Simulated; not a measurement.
# As2Zr2, r2SCAN: a self-consistent calculation at fixed positions

Program: an electronic-structure code (development build), plane waves with its own PAW datasets. The cell is a known structure type with other elements put in, at an estimated volume. It was generated, and needn't be a real material.

## Input

Lengths are in Å, energies in eV and positions fractional. Keys for the starting density, mixing and convergence are left out.

```yaml
crystal:
  lattice:
    - [1.647368, 2.853319, 0.0]
    - [-1.647368, 2.853319, 0.0]
    - [0.0, -1.902213, 8.586287]
  atoms:
    - { symbol: As, position: [0.3708, 0.3708, 0.1124] }
    - { symbol: As, position: [0.6292, 0.6292, 0.8876] }
    - { symbol: Zr, position: [0.1276, 0.1276, 0.3828] }
    - { symbol: Zr, position: [0.8724, 0.8724, 0.6172] }
kpoints:
  mp_grid: { grid: [6, 6, 2], shift: [0.0, 0.0, 0.5] }
magnetization:
  spin_polarized: false
scf:
  occupations: { method: gaussian, width: 0.0341 }
  lower_state_search: "off"
hamiltonian:
  pseudopotentials: { kind: paw }
  xc: r2scan
basis:
  ecutwfc: 500
```

## Result

- Free energy: -18118.7433 eV per cell, -4529.6858 eV per atom (its zero depends on the PAW datasets)
- Energy extrapolated to zero smearing: -18118.7411 eV per cell
- Valence electrons: 54
- k-points at the start of the run: 21
- Spin: not polarised

Electrons near each atom are the smooth valence density's integral over a sphere (radii in Å: As 1.40, Zr 1.40). The spheres may overlap, only waves up to 11 Å⁻¹ are summed, and the values aren't ionic charges.

| Atom | Electrons |
|---|---|
| As 1 | 13.97 |
| As 2 | 13.97 |
| Zr 3 | 10.21 |
| Zr 4 | 10.21 |

Long-wave Fourier components of the smooth valence density, as its integral over the cell times exp(-iG·r), in electrons:

| h k l | d, Å | Re | Im |
|---|---|---|---|
| 0 0 1 | 8.586 | 5.41 | 0.00 |
| 0 0 2 | 4.293 | 5.54 | 0.00 |
| 0 0 3 | 2.862 | -3.61 | 0.00 |
| 1 0 0 | 2.836 | -5.63 | 0.00 |
| 0 1 0 | 2.836 | -5.63 | 0.00 |
| 1 1 -1 | 2.836 | -5.61 | 0.00 |
| 0 1 -1 | 2.786 | -1.40 | 0.00 |
| 1 0 -1 | 2.786 | -1.40 | 0.00 |
| 1 1 0 | 2.786 | -1.40 | 0.00 |
| 1 0 1 | 2.609 | -27.8 | 0.00 |
| 0 1 1 | 2.609 | -27.8 | 0.00 |
| 1 1 -2 | 2.609 | -27.8 | 0.00 |
| 0 1 -2 | 2.496 | 4.70 | 0.00 |
| 1 0 -2 | 2.496 | 4.70 | 0.00 |

This state isn't known to be the ground state.
